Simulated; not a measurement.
# C4Si4Nd2, PBE: a self-consistent calculation at fixed positions

Program: an electronic-structure code (development build), plane waves with its own PAW datasets. The cell is a known structure type with other elements put in, then strained and with its atoms displaced. It was generated, and needn't be a real material.

## Input

Lengths are in Å, energies in eV and positions fractional. Keys for the starting density, mixing and convergence are left out.

```yaml
crystal:
  lattice:
    - [5.782164, 2.5e-05, -0.000185]
    - [2.5e-05, 5.780423, -0.000576]
    - [-0.000129, -0.000403, 4.045922]
  atoms:
    - { symbol: C, position: [0.156852, 0.662255, 0.49722] }
    - { symbol: C, position: [0.339229, 0.160459, 0.504192] }
    - { symbol: C, position: [0.838115, 0.337063, 0.493579] }
    - { symbol: C, position: [0.657415, 0.841287, 0.501051] }
    - { symbol: Si, position: [0.365692, 0.854871, 0.506069] }
    - { symbol: Si, position: [0.13771, 0.355629, 0.506459] }
    - { symbol: Si, position: [0.636909, 0.140195, 0.50565] }
    - { symbol: Si, position: [0.856457, 0.637883, 0.501634] }
    - { symbol: Nd, position: [0.996031, 0.006969, 0.001882] }
    - { symbol: Nd, position: [0.498945, 0.50192, 0.993088] }
kpoints:
  mp_grid: { grid: [3, 3, 5], shift: [0.5, 0.5, 0.5] }
magnetization:
  spin_polarized: false
scf:
  occupations: { method: fermi_dirac }
  lower_state_search: "off"
hamiltonian:
  pseudopotentials: { kind: paw }
  xc: pbe
basis:
  ecutwfc: 420
```

## Result

- Free energy: -18201.4949 eV per cell, -1820.1495 eV per atom (its zero depends on the PAW datasets)
- Energy extrapolated to zero smearing: -18201.0008 eV per cell
- Valence electrons: 60
- k-points at the start of the run: 23
- Spin: not polarised

Electrons near each atom are the smooth valence density's integral over a sphere (radii in Å: C 1.06, Si 1.40, Nd 1.40). The spheres may overlap, only waves up to 11 Å⁻¹ are summed, and the values aren't ionic charges.

| Atom | Electrons |
|---|---|
| C 1 | 4.40 |
| C 2 | 4.45 |
| C 3 | 4.46 |
| C 4 | 4.49 |
| Si 5 | 5.42 |
| Si 6 | 5.36 |
| Si 7 | 5.46 |
| Si 8 | 5.34 |
| Nd 9 | 11.68 |
| Nd 10 | 11.70 |

Long-wave Fourier components of the smooth valence density, as its integral over the cell times exp(-iG·r), in electrons:

| h k l | d, Å | Re | Im |
|---|---|---|---|
| 1 0 0 | 5.782 | -0.15 | 0.32 |
| 0 1 0 | 5.780 | 0.06 | -0.41 |
| 1 1 0 | 4.088 | 11.1 | -0.36 |
| 1 -1 0 | 4.088 | 11.1 | 0.85 |
| 0 0 1 | 4.046 | -2.14 | 0.47 |
| 1 0 -1 | 3.315 | -0.05 | 0.65 |
| 0 1 -1 | 3.315 | -0.10 | 0.06 |
| 1 0 1 | 3.315 | 0.23 | -0.51 |
| 0 1 1 | 3.314 | -0.07 | -0.47 |
| 2 0 0 | 2.891 | 7.85 | 0.27 |
| 0 2 0 | 2.890 | 7.40 | -0.73 |
| 1 1 -1 | 2.876 | 16.7 | -0.12 |
| 1 -1 1 | 2.876 | 16.7 | 0.83 |
| 1 -1 -1 | 2.876 | 16.7 | 0.22 |

This state isn't known to be the ground state.
